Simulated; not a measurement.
# Gd4Rb2Cu2S8, PBE: a self-consistent calculation at fixed positions

Program: an electronic-structure code (development build), plane waves with its own PAW datasets. The cell is strained, with displaced atoms. It was generated, and needn't be a real material.

## Input

Lengths are in Å, energies in eV and positions fractional. Keys for the starting density, mixing and convergence are left out.

```yaml
crystal:
  lattice:
    - [3.902843, 0.004817, 0.004387]
    - [1.943174, -6.656978, 0.013127]
    - [-0.015139, 0.022034, -13.424017]
  atoms:
    - { symbol: Gd, position: [0.374166, 0.262837, 0.945567] }
    - { symbol: Gd, position: [0.623858, 0.726389, 0.44163] }
    - { symbol: Gd, position: [0.627491, 0.737286, 0.066819] }
    - { symbol: Gd, position: [0.373897, 0.26994, 0.558304] }
    - { symbol: Rb, position: [0.110532, 0.796465, 0.748706] }
    - { symbol: Rb, position: [0.899829, 0.211162, 0.253611] }
    - { symbol: Cu, position: [0.84557, 0.323593, 0.760066] }
    - { symbol: Cu, position: [0.140272, 0.658752, 0.263424] }
    - { symbol: S, position: [0.425881, 0.133059, 0.753827] }
    - { symbol: S, position: [0.601216, 0.847864, 0.244293] }
    - { symbol: S, position: [0.254584, 0.479178, 0.39344] }
    - { symbol: S, position: [0.716835, 0.521637, 0.892252] }
    - { symbol: S, position: [0.758733, 0.519633, 0.613585] }
    - { symbol: S, position: [0.274936, 0.487457, 0.108245] }
    - { symbol: S, position: [0.025542, 0.981456, 0.000319] }
    - { symbol: S, position: [0.016597, 0.972444, 0.492449] }
kpoints:
  mp_grid: { grid: [5, 3, 2], shift: [0.0, 0.5, 0.0] }
magnetization:
  spin_polarized: false
scf:
  occupations: { method: fermi_dirac }
  lower_state_search: "off"
hamiltonian:
  pseudopotentials: { kind: paw }
  xc: pbe
basis:
  ecutwfc: 420
```

## Result

- Free energy: -64326.5260 eV per cell, -4020.4079 eV per atom (its zero depends on the PAW datasets)
- Energy extrapolated to zero smearing: -64324.9337 eV per cell
- Valence electrons: 176
- k-points at the start of the run: 16
- Spin: not polarised

Electrons near each atom are the smooth valence density's integral over a sphere (radii in Å: Gd 1.40, Rb 1.40, Cu 1.40, S 1.32). The spheres may overlap, only waves up to 11 Å⁻¹ are summed, and the values aren't ionic charges.

| Atom | Electrons |
|---|---|
| Gd 1 | 15.93 |
| Gd 2 | 16.02 |
| Gd 3 | 16.04 |
| Gd 4 | 15.90 |
| Rb 5 | 7.53 |
| Rb 6 | 7.51 |
| Cu 7 | 18.83 |
| Cu 8 | 18.98 |
| S 9 | 5.48 |
| S 10 | 5.57 |
| S 11 | 5.64 |
| S 12 | 5.49 |
| S 13 | 5.48 |
| S 14 | 5.50 |
| S 15 | 5.41 |
| S 16 | 5.41 |

Long-wave Fourier components of the smooth valence density, as its integral over the cell times exp(-iG·r), in electrons:

| h k l | d, Å | Re | Im |
|---|---|---|---|
| 0 0 1 | 13.424 | -0.40 | -1.32 |
| 0 0 2 | 6.712 | 0.06 | 3.97 |
| 0 1 0 | 6.659 | -24.3 | 1.08 |
| 0 1 -1 | 5.973 | -43.1 | -4.78 |
| 0 1 1 | 5.958 | 47.0 | -0.21 |
| 0 1 -2 | 4.735 | 7.25 | 2.58 |
| 0 1 2 | 4.720 | 9.40 | -1.53 |
| 0 0 3 | 4.475 | -0.01 | -2.52 |
| 1 0 0 | 3.748 | -7.50 | 0.05 |
| 1 1 0 | 3.743 | -10.1 | 0.88 |
| 0 1 -3 | 3.720 | -21.0 | 4.77 |
| 0 1 3 | 3.708 | 19.8 | 0.88 |
| 1 0 -1 | 3.611 | 9.68 | 2.74 |
| 1 0 1 | 3.609 | -12.5 | 0.58 |

This state isn't known to be the ground state.
